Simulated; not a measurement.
# TiOW4C4, PBE: a self-consistent calculation at fixed positions

Program: an electronic-structure code (development build), plane waves with its own PAW datasets. The cell is a stack of two films. It was generated, and needn't be a real material.

## Input

Lengths are in Å, energies in eV and positions fractional. Keys for the starting density, mixing and convergence are left out.

```yaml
crystal:
  lattice:
    - [2.956243, -0.033584, -0.050697]
    - [1.507205, -2.589909, -0.000782]
    - [-0.251001, -0.140444, 14.641958]
  atoms:
    - { symbol: Ti, position: [0.222699, 0.219481, 0.127959] }
    - { symbol: O, position: [0.543241, 0.579955, 0.047211] }
    - { symbol: W, position: [0.764559, 0.018569, 0.353161] }
    - { symbol: W, position: [0.742016, 0.036471, 0.536156] }
    - { symbol: W, position: [0.779739, 0.056738, 0.729756] }
    - { symbol: W, position: [0.710128, 0.112504, 0.920686] }
    - { symbol: C, position: [0.419015, 0.761234, 0.249212] }
    - { symbol: C, position: [0.412918, 0.723364, 0.438873] }
    - { symbol: C, position: [0.434897, 0.755572, 0.631572] }
    - { symbol: C, position: [0.430428, 0.814017, 0.828249] }
kpoints:
  mp_grid: { grid: [7, 7, 2], shift: [0.0, 0.0, 0.0] }
magnetization:
  spin_polarized: false
scf:
  occupations: { method: fermi_dirac }
  lower_state_search: "off"
hamiltonian:
  pseudopotentials: { kind: paw }
  xc: pbe
basis:
  ecutwfc: 420
```

## Result

- Free energy: -45609.1875 eV per cell, -4560.9188 eV per atom (its zero depends on the PAW datasets)
- Energy extrapolated to zero smearing: -45609.1167 eV per cell
- Valence electrons: 90
- k-points at the start of the run: 50
- Spin: not polarised

Electrons near each atom are the smooth valence density's integral over a sphere (radii in Å: Ti 1.40, O 0.95, W 1.40, C 1.06). The spheres may overlap, only waves up to 11 Å⁻¹ are summed, and the values aren't ionic charges.

| Atom | Electrons |
|---|---|
| Ti 1 | 11.27 |
| O 2 | 5.71 |
| W 3 | 12.96 |
| W 4 | 12.94 |
| W 5 | 12.85 |
| W 6 | 12.68 |
| C 7 | 3.70 |
| C 8 | 4.19 |
| C 9 | 4.04 |
| C 10 | 4.09 |

Long-wave Fourier components of the smooth valence density, as its integral over the cell times exp(-iG·r), in electrons:

| h k l | d, Å | Re | Im |
|---|---|---|---|
| 0 0 1 | 14.633 | -1.88 | 2.98 |
| 0 0 2 | 7.317 | 3.39 | 1.69 |
| 0 0 3 | 4.878 | 0.45 | -4.93 |
| 0 0 4 | 3.658 | -5.60 | -2.26 |
| 0 0 5 | 2.927 | -12.8 | 16.5 |
| 1 1 0 | 2.588 | 7.71 | 10.3 |
| 0 1 0 | 2.572 | 20.4 | -4.83 |
| 1 1 -1 | 2.557 | 3.08 | -14.0 |
| 0 1 1 | 2.542 | -8.34 | -1.06 |
| 1 1 1 | 2.539 | -8.81 | -1.52 |
| 1 0 0 | 2.537 | -9.53 | 14.4 |
| 0 1 -1 | 2.525 | -7.14 | -11.0 |
| 1 0 -1 | 2.516 | 6.77 | -6.92 |
| 1 0 1 | 2.483 | -11.5 | -7.35 |

This state isn't known to be the ground state.
